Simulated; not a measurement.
# Yb4Mn4Si4, PBE: a self-consistent calculation at fixed positions

Program: an electronic-structure code (development build), plane waves with its own PAW datasets. The cell is strained, with displaced atoms. It was generated, and needn't be a real material.

## Input

Lengths are in Å, energies in eV and positions fractional. Keys for the starting density, mixing and convergence are left out.

```yaml
crystal:
  lattice:
    - [6.792124, 0.016665, 0.01996]
    - [0.009687, 3.940763, 0.00735]
    - [0.022911, 0.014514, 7.788171]
  atoms:
    - { symbol: Yb, position: [0.040066, 0.256241, 0.669726] }
    - { symbol: Yb, position: [0.485156, 0.747048, 0.188569] }
    - { symbol: Yb, position: [0.511847, 0.244191, 0.821466] }
    - { symbol: Yb, position: [0.987458, 0.776332, 0.338662] }
    - { symbol: Mn, position: [0.134611, 0.236665, 0.028922] }
    - { symbol: Mn, position: [0.369272, 0.758161, 0.526218] }
    - { symbol: Mn, position: [0.624939, 0.237098, 0.44862] }
    - { symbol: Mn, position: [0.849338, 0.74303, 0.957562] }
    - { symbol: Si, position: [0.274918, 0.206275, 0.362365] }
    - { symbol: Si, position: [0.222918, 0.73667, 0.872761] }
    - { symbol: Si, position: [0.748265, 0.280883, 0.126924] }
    - { symbol: Si, position: [0.750102, 0.764919, 0.61507] }
kpoints:
  mp_grid: { grid: [3, 5, 3], shift: [0.5, 0.0, 0.0] }
magnetization:
  spin_polarized: false
scf:
  occupations: { method: fermi_dirac }
  lower_state_search: "off"
hamiltonian:
  pseudopotentials: { kind: paw }
  xc: pbe
basis:
  ecutwfc: 420
```

## Result

- Free energy: -73320.1100 eV per cell, -6110.0092 eV per atom (its zero depends on the PAW datasets)
- Energy extrapolated to zero smearing: -73319.6673 eV per cell
- Valence electrons: 172
- k-points at the start of the run: 23
- Spin: not polarised

Electrons near each atom are the smooth valence density's integral over a sphere (radii in Å: Yb 1.40, Mn 1.40, Si 1.40). The spheres may overlap, only waves up to 11 Å⁻¹ are summed, and the values aren't ionic charges.

| Atom | Electrons |
|---|---|
| Yb 1 | 22.21 |
| Yb 2 | 22.29 |
| Yb 3 | 22.15 |
| Yb 4 | 22.21 |
| Mn 5 | 14.53 |
| Mn 6 | 14.64 |
| Mn 7 | 14.61 |
| Mn 8 | 14.48 |
| Si 9 | 3.74 |
| Si 10 | 3.60 |
| Si 11 | 3.57 |
| Si 12 | 3.52 |

Long-wave Fourier components of the smooth valence density, as its integral over the cell times exp(-iG·r), in electrons:

| h k l | d, Å | Re | Im |
|---|---|---|---|
| 0 0 1 | 7.788 | -4.34 | -1.32 |
| 1 0 0 | 6.792 | -2.56 | -3.55 |
| 1 0 1 | 5.134 | -0.48 | 5.77 |
| 1 0 -1 | 5.104 | -5.83 | -0.56 |
| 0 1 0 | 3.941 | 5.00 | -0.06 |
| 0 0 2 | 3.894 | -1.15 | 7.75 |
| 0 1 1 | 3.522 | 45.5 | -5.43 |
| 0 1 -1 | 3.511 | -51.1 | 0.28 |
| 1 1 0 | 3.416 | -3.03 | -0.69 |
| 1 -1 0 | 3.401 | 5.26 | -1.12 |
| 2 0 0 | 3.396 | 55.8 | -5.70 |
| 1 0 2 | 3.387 | -10.3 | -0.68 |
| 1 0 -2 | 3.370 | 21.7 | 2.82 |
| 1 1 1 | 3.135 | -25.9 | -10.7 |

This state isn't known to be the ground state.
